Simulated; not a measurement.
# Na4Cd4O4, r2SCAN: a self-consistent calculation at fixed positions

Program: an electronic-structure code (development build), plane waves with its own PAW datasets. The cell is a known structure type with other elements put in, then strained and with its atoms displaced. It was generated, and needn't be a real material.

## Input

Lengths are in Å, energies in eV and positions fractional. Keys for the starting density, mixing and convergence are left out.

```yaml
crystal:
  lattice:
    - [-0.026744, -0.032609, 4.82888]
    - [4.987253, -4.95124, 2.420511]
    - [5.004819, 4.942062, -2.475871]
  atoms:
    - { symbol: Na, position: [0.764169, 0.183024, 0.17662] }
    - { symbol: Na, position: [0.101203, 0.13901, 0.819332] }
    - { symbol: Na, position: [0.760517, 0.842993, 0.838889] }
    - { symbol: Na, position: [0.363451, 0.846758, 0.178511] }
    - { symbol: Cd, position: [0.082761, 0.506243, 0.186142] }
    - { symbol: Cd, position: [0.379647, 0.210324, 0.498909] }
    - { symbol: Cd, position: [0.406896, 0.49794, 0.839422] }
    - { symbol: Cd, position: [0.103354, 0.787523, 0.501058] }
    - { symbol: O, position: [0.259461, 0.823681, 0.774577] }
    - { symbol: O, position: [0.905799, 0.811304, 0.179334] }
    - { symbol: O, position: [0.289954, 0.1921, 0.213633] }
    - { symbol: O, position: [0.527422, 0.194285, 0.789807] }
kpoints:
  mp_grid: { grid: [4, 3, 3], shift: [0.0, 0.5, 0.5] }
magnetization:
  spin_polarized: false
scf:
  occupations: { method: fermi_dirac }
  lower_state_search: "off"
hamiltonian:
  pseudopotentials: { kind: paw }
  xc: r2scan
basis:
  ecutwfc: 500
```

## Result

- Free energy: -41301.0603 eV per cell, -3441.7550 eV per atom (its zero depends on the PAW datasets)
- Energy extrapolated to zero smearing: -41301.0021 eV per cell
- Valence electrons: 140
- k-points at the start of the run: 19
- Spin: not polarised

Electrons near each atom are the smooth valence density's integral over a sphere (radii in Å: Na 1.40, Cd 1.40, O 0.95). The spheres may overlap, only waves up to 11 Å⁻¹ are summed, and the values aren't ionic charges.

| Atom | Electrons |
|---|---|
| Na 1 | 8.29 |
| Na 2 | 8.37 |
| Na 3 | 8.33 |
| Na 4 | 8.32 |
| Cd 5 | 18.74 |
| Cd 6 | 18.93 |
| Cd 7 | 18.70 |
| Cd 8 | 18.90 |
| O 9 | 5.65 |
| O 10 | 5.58 |
| O 11 | 5.62 |
| O 12 | 5.62 |

Long-wave Fourier components of the smooth valence density, as its integral over the cell times exp(-iG·r), in electrons:

| h k l | d, Å | Re | Im |
|---|---|---|---|
| 0 1 0 | 7.025 | -1.07 | 0.09 |
| 0 0 1 | 7.011 | 1.80 | -1.27 |
| 0 1 1 | 4.996 | -14.2 | 4.23 |
| 0 1 -1 | 4.930 | -13.4 | -1.96 |
| 1 0 -1 | 4.366 | -3.19 | 38.2 |
| 1 1 -1 | 4.360 | 2.25 | -31.9 |
| 1 1 0 | 4.329 | -0.81 | 36.1 |
| 1 0 0 | 4.313 | 1.41 | -39.7 |
| 0 2 0 | 3.513 | -21.6 | 0.70 |
| 0 0 2 | 3.506 | -20.2 | 1.17 |
| 1 0 -2 | 3.300 | -2.33 | 12.1 |
| 1 1 -2 | 3.287 | 2.98 | -2.52 |
| 1 -1 -1 | 3.282 | 2.37 | 3.17 |
| 1 2 -1 | 3.274 | -0.54 | -11.5 |

This state isn't known to be the ground state.
